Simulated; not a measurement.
# Nb2Se8Ge2K2, r2SCAN: a self-consistent calculation at fixed positions

Program: an electronic-structure code (development build), plane waves with its own PAW datasets. The cell is a known structure type with other elements put in, then strained and with its atoms displaced. It was generated, and needn't be a real material.

## Input

Lengths are in Å, energies in eV and positions fractional. Keys for the starting density, mixing and convergence are left out.

```yaml
crystal:
  lattice:
    - [6.764713, 0.02262, 0.024499]
    - [0.023225, 7.013739, 0.043267]
    - [-2.743884, 0.043425, 8.283437]
  atoms:
    - { symbol: Nb, position: [0.234442, 0.994304, 0.539634] }
    - { symbol: Nb, position: [0.727935, 0.533871, 0.415291] }
    - { symbol: Se, position: [0.995938, 0.237562, 0.265571] }
    - { symbol: Se, position: [0.999085, 0.785188, 0.71554] }
    - { symbol: Se, position: [0.050352, 0.268671, 0.761186] }
    - { symbol: Se, position: [0.976042, 0.777927, 0.262968] }
    - { symbol: Se, position: [0.462233, 0.509249, 0.169718] }
    - { symbol: Se, position: [0.611244, 0.033154, 0.850994] }
    - { symbol: Se, position: [0.588996, 0.08376, 0.425036] }
    - { symbol: Se, position: [0.445384, 0.607636, 0.583372] }
    - { symbol: Ge, position: [0.203871, 0.533292, 0.29638] }
    - { symbol: Ge, position: [0.791905, 0.018822, 0.662702] }
    - { symbol: K, position: [0.22946, 0.989424, 0.052687] }
    - { symbol: K, position: [0.742373, 0.518493, 0.95999] }
kpoints:
  mp_grid: { grid: [3, 3, 2], shift: [0.0, 0.0, 0.0] }
magnetization:
  spin_polarized: false
scf:
  occupations: { method: fermi_dirac }
  lower_state_search: "off"
hamiltonian:
  pseudopotentials: { kind: paw }
  xc: r2scan
total_charge: -1
basis:
  ecutwfc: 500
```

## Result

- Free energy: -64640.6097 eV per cell, -4617.1864 eV per atom (its zero depends on the PAW datasets)
- Energy extrapolated to zero smearing: -64640.4545 eV per cell
- Valence electrons: 201
- k-points at the start of the run: 10
- Spin: not polarised

Electrons near each atom are the smooth valence density's integral over a sphere (radii in Å: Nb 1.40, Se 1.40, Ge 1.40, K 1.40). The spheres may overlap, only waves up to 11 Å⁻¹ are summed, and the values aren't ionic charges.

| Atom | Electrons |
|---|---|
| Nb 1 | 10.87 |
| Nb 2 | 11.10 |
| Se 3 | 15.01 |
| Se 4 | 15.32 |
| Se 5 | 15.02 |
| Se 6 | 15.17 |
| Se 7 | 15.30 |
| Se 8 | 15.06 |
| Se 9 | 15.22 |
| Se 10 | 15.00 |
| Ge 11 | 13.15 |
| Ge 12 | 13.69 |
| K 13 | 7.85 |
| K 14 | 7.85 |

Long-wave Fourier components of the smooth valence density, as its integral over the cell times exp(-iG·r), in electrons:

| h k l | d, Å | Re | Im |
|---|---|---|---|
| 0 0 1 | 8.293 | -31.8 | -5.54 |
| 0 1 0 | 7.013 | 6.76 | 4.38 |
| 1 0 0 | 6.429 | 13.1 | 7.03 |
| 1 0 -1 | 6.078 | 18.3 | -1.95 |
| 0 1 1 | 5.388 | -4.73 | 28.0 |
| 0 1 -1 | 5.322 | -5.73 | -42.5 |
| 1 1 0 | 4.763 | 15.2 | 11.5 |
| 1 -1 0 | 4.715 | 6.91 | 12.9 |
| 1 1 -1 | 4.595 | -6.34 | 1.77 |
| 1 -1 -1 | 4.592 | 12.6 | -0.67 |
| 1 0 1 | 4.454 | -11.9 | 0.57 |
| 0 0 2 | 4.146 | -38.5 | 0.74 |
| 1 0 -2 | 4.116 | -32.5 | 3.07 |
| 1 1 1 | 3.784 | -6.82 | -15.4 |

This state isn't known to be the ground state.
